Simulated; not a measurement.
# PdMg, a composed functional: a self-consistent calculation at fixed positions

Program: an electronic-structure code (development build), plane waves with its own PAW datasets. The cell is a known structure type with other elements put in, at an estimated volume. It was generated, and needn't be a real material.

## Input

Lengths are in Å, energies in eV and positions fractional. Keys for the starting density, mixing and convergence are left out.

```yaml
crystal:
  lattice:
    - [2.939886, 0.0, 0.0]
    - [0.0, 2.939886, 0.0]
    - [0.0, 0.0, 2.939886]
  atoms:
    - { symbol: Pd, position: [0.0, 0.0, 0.0] }
    - { symbol: Mg, position: [0.5, 0.5, 0.5] }
kpoints:
  mp_grid: { grid: [6, 6, 6], shift: [0.0, 0.0, 0.0] }
magnetization:
  spin_polarized: false
scf:
  occupations: { method: fermi_dirac }
  lower_state_search: "off"
hamiltonian:
  pseudopotentials: { kind: paw }
  xc:
    exchange: { pbe: { weight: 1.0, kappa: 0.574, mu: 0.2001 } }
    correlation: lyp
basis:
  ecutwfc: 420
```

## Result

- Free energy: -8871.3594 eV per cell, -4435.6797 eV per atom (its zero depends on the PAW datasets)
- Energy extrapolated to zero smearing: -8871.3374 eV per cell
- Valence electrons: 28
- k-points at the start of the run: 20
- Spin: not polarised

Electrons near each atom are the smooth valence density's integral over a sphere (radii in Å: Pd 1.40, Mg 1.40). The spheres may overlap, only waves up to 11 Å⁻¹ are summed, and the values aren't ionic charges.

| Atom | Electrons |
|---|---|
| Pd 1 | 17.72 |
| Mg 2 | 9.77 |

Long-wave Fourier components of the smooth valence density, as its integral over the cell times exp(-iG·r), in electrons:

| h k l | d, Å | Re | Im |
|---|---|---|---|
| 0 0 1 | 2.940 | 4.40 | 0.00 |
| 0 1 0 | 2.940 | 4.40 | 0.00 |
| 1 0 0 | 2.940 | 4.40 | 0.00 |
| 0 1 1 | 2.079 | 13.7 | 0.00 |
| 0 1 -1 | 2.079 | 13.7 | 0.00 |
| 1 0 1 | 2.079 | 13.7 | 0.00 |
| 1 0 -1 | 2.079 | 13.7 | 0.00 |
| 1 1 0 | 2.079 | 13.7 | 0.00 |
| 1 -1 0 | 2.079 | 13.7 | 0.00 |
| 1 1 1 | 1.697 | 0.43 | 0.00 |
| 1 1 -1 | 1.697 | 0.43 | 0.00 |
| 1 -1 1 | 1.697 | 0.43 | 0.00 |
| 1 -1 -1 | 1.697 | 0.43 | 0.00 |
| 0 0 2 | 1.470 | 8.45 | 0.00 |

This state isn't known to be the ground state.
